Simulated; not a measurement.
# Zr2La2Se2O2, a composed functional: a self-consistent calculation at fixed positions

Program: an electronic-structure code (development build), plane waves with its own PAW datasets. The cell is a known structure type with other elements put in, at an estimated volume. It was generated, and needn't be a real material.

## Input

Lengths are in Å, energies in eV and positions fractional. Keys for the starting density, mixing and convergence are left out.

```yaml
crystal:
  lattice:
    - [4.096574, 0.0, 0.0]
    - [0.0, 4.096574, 0.0]
    - [0.0, 0.0, 8.861212]
  atoms:
    - { symbol: Zr, position: [0.25, 0.75, 0.5] }
    - { symbol: Zr, position: [0.75, 0.25, 0.5] }
    - { symbol: La, position: [0.25, 0.25, 0.1398] }
    - { symbol: La, position: [0.75, 0.75, 0.8602] }
    - { symbol: Se, position: [0.25, 0.25, 0.6698] }
    - { symbol: Se, position: [0.75, 0.75, 0.3302] }
    - { symbol: O, position: [0.25, 0.75, 0.0] }
    - { symbol: O, position: [0.75, 0.25, 0.0] }
kpoints:
  mp_grid: { grid: [5, 5, 2], shift: [0.5, 0.5, 0.5] }
magnetization:
  spin_polarized: false
scf:
  occupations: { method: fermi_dirac }
  lower_state_search: "off"
hamiltonian:
  pseudopotentials: { kind: paw }
  xc:
    exchange: { pbe: { weight: 1.0, kappa: 0.722, mu: 0.1951 } }
    correlation: lyp
basis:
  ecutwfc: 420
```

## Result

- Free energy: -32820.4305 eV per cell, -4102.5538 eV per atom (its zero depends on the PAW datasets)
- Energy extrapolated to zero smearing: -32820.3726 eV per cell
- Valence electrons: 90
- k-points at the start of the run: 6
- Spin: not polarised

Electrons near each atom are the smooth valence density's integral over a sphere (radii in Å: Zr 1.40, La 1.40, Se 1.40, O 0.95). The spheres may overlap, only waves up to 11 Å⁻¹ are summed, and the values aren't ionic charges.

| Atom | Electrons |
|---|---|
| Zr 1 | 10.65 |
| Zr 2 | 10.65 |
| La 3 | 8.28 |
| La 4 | 8.28 |
| Se 5 | 15.54 |
| Se 6 | 15.54 |
| O 7 | 5.71 |
| O 8 | 5.71 |

Long-wave Fourier components of the smooth valence density, as its integral over the cell times exp(-iG·r), in electrons:

| h k l | d, Å | Re | Im |
|---|---|---|---|
| 0 0 1 | 8.861 | -12.6 | 0.00 |
| 0 0 2 | 4.431 | 11.4 | 0.00 |
| 0 1 1 | 3.718 | 13.0 | 0.00 |
| 0 1 -1 | 3.718 | -13.0 | 0.00 |
| 1 0 1 | 3.718 | 13.0 | 0.00 |
| 1 0 -1 | 3.718 | -13.0 | 0.00 |
| 0 1 2 | 3.008 | -26.4 | 0.00 |
| 0 1 -2 | 3.008 | 26.4 | 0.00 |
| 1 0 2 | 3.008 | -26.4 | 0.00 |
| 1 0 -2 | 3.008 | 26.4 | 0.00 |
| 0 0 3 | 2.954 | 11.9 | 0.00 |
| 1 1 0 | 2.897 | -8.78 | 0.00 |
| 1 -1 0 | 2.897 | 8.78 | 0.00 |
| 1 1 1 | 2.753 | 3.42 | 0.00 |

This state isn't known to be the ground state.
